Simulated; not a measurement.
# Au10Cd4, PBE: a self-consistent calculation at fixed positions

Program: an electronic-structure code (development build), plane waves with its own PAW datasets. The cell is a known structure type with other elements put in, at an estimated volume. It was generated, and needn't be a real material.

## Input

Lengths are in Å, energies in eV and positions fractional. Keys for the starting density, mixing and convergence are left out.

```yaml
crystal:
  lattice:
    - [9.673117, 0.0, 0.0]
    - [0.0, 4.162767, 0.0]
    - [-0.897416, 0.0, 6.761791]
  atoms:
    - { symbol: Au, position: [0.4286, 0.0, 0.2858] }
    - { symbol: Au, position: [0.9286, 0.5, 0.2858] }
    - { symbol: Cd, position: [0.5, 0.5, 0.0] }
    - { symbol: Au, position: [0.5714, 0.0, 0.7143] }
    - { symbol: Au, position: [0.2143, 0.5, 0.1429] }
    - { symbol: Cd, position: [0.0, 0.0, 0.0] }
    - { symbol: Au, position: [0.2858, 0.0, 0.8571] }
    - { symbol: Au, position: [0.0714, 0.5, 0.7143] }
    - { symbol: Au, position: [0.7143, 0.0, 0.1429] }
    - { symbol: Cd, position: [0.6429, 0.5, 0.4286] }
    - { symbol: Cd, position: [0.1429, 0.0, 0.4286] }
    - { symbol: Au, position: [0.3571, 0.5, 0.5714] }
    - { symbol: Au, position: [0.8571, 0.0, 0.5714] }
    - { symbol: Au, position: [0.7857, 0.5, 0.8571] }
kpoints:
  mp_grid: { grid: [2, 4, 3], shift: [0.5, 0.5, 0.5] }
magnetization:
  spin_polarized: false
scf:
  occupations: { method: fermi_dirac }
  lower_state_search: "off"
hamiltonian:
  pseudopotentials: { kind: paw }
  xc: pbe
basis:
  ecutwfc: 420
```

## Result

- Free energy: -164512.7604 eV per cell, -11750.9115 eV per atom (its zero depends on the PAW datasets)
- Energy extrapolated to zero smearing: -164512.6832 eV per cell
- Valence electrons: 270
- k-points at the start of the run: 6
- Spin: not polarised

Electrons near each atom are the smooth valence density's integral over a sphere (radii in Å: Au 1.40, Cd 1.40). The spheres may overlap, only waves up to 11 Å⁻¹ are summed, and the values aren't ionic charges.

| Atom | Electrons |
|---|---|
| Au 1 | 17.75 |
| Au 2 | 17.75 |
| Cd 3 | 18.69 |
| Au 4 | 17.74 |
| Au 5 | 17.75 |
| Cd 6 | 18.69 |
| Au 7 | 17.74 |
| Au 8 | 17.74 |
| Au 9 | 17.75 |
| Cd 10 | 18.69 |
| Cd 11 | 18.69 |
| Au 12 | 17.74 |
| Au 13 | 17.74 |
| Au 14 | 17.74 |

Long-wave Fourier components of the smooth valence density, as its integral over the cell times exp(-iG·r), in electrons:

| h k l | d, Å | Re | Im |
|---|---|---|---|
| 0 0 1 | 6.762 | 0.18 | -0.95 |
| 2 0 0 | 4.795 | 1.93 | -2.42 |
| 2 0 -1 | 4.179 | 4.45 | 2.11 |
| 1 1 0 | 3.818 | 4.61 | -2.23 |
| 1 -1 0 | 3.818 | 4.61 | -2.23 |
| 2 0 1 | 3.689 | 2.29 | 2.85 |
| 1 1 -1 | 3.402 | 2.41 | 3.04 |
| 1 -1 -1 | 3.402 | 2.41 | 3.04 |
| 0 0 2 | 3.381 | 5.05 | 2.46 |
| 1 1 1 | 3.253 | 0.36 | 1.39 |
| 1 -1 1 | 3.253 | 0.36 | 1.39 |
| 3 0 0 | 3.196 | 0.02 | -0.01 |
| 3 0 -1 | 3.049 | 0.00 | -0.02 |
| 2 0 -2 | 2.952 | 0.36 | -1.47 |

This state isn't known to be the ground state.
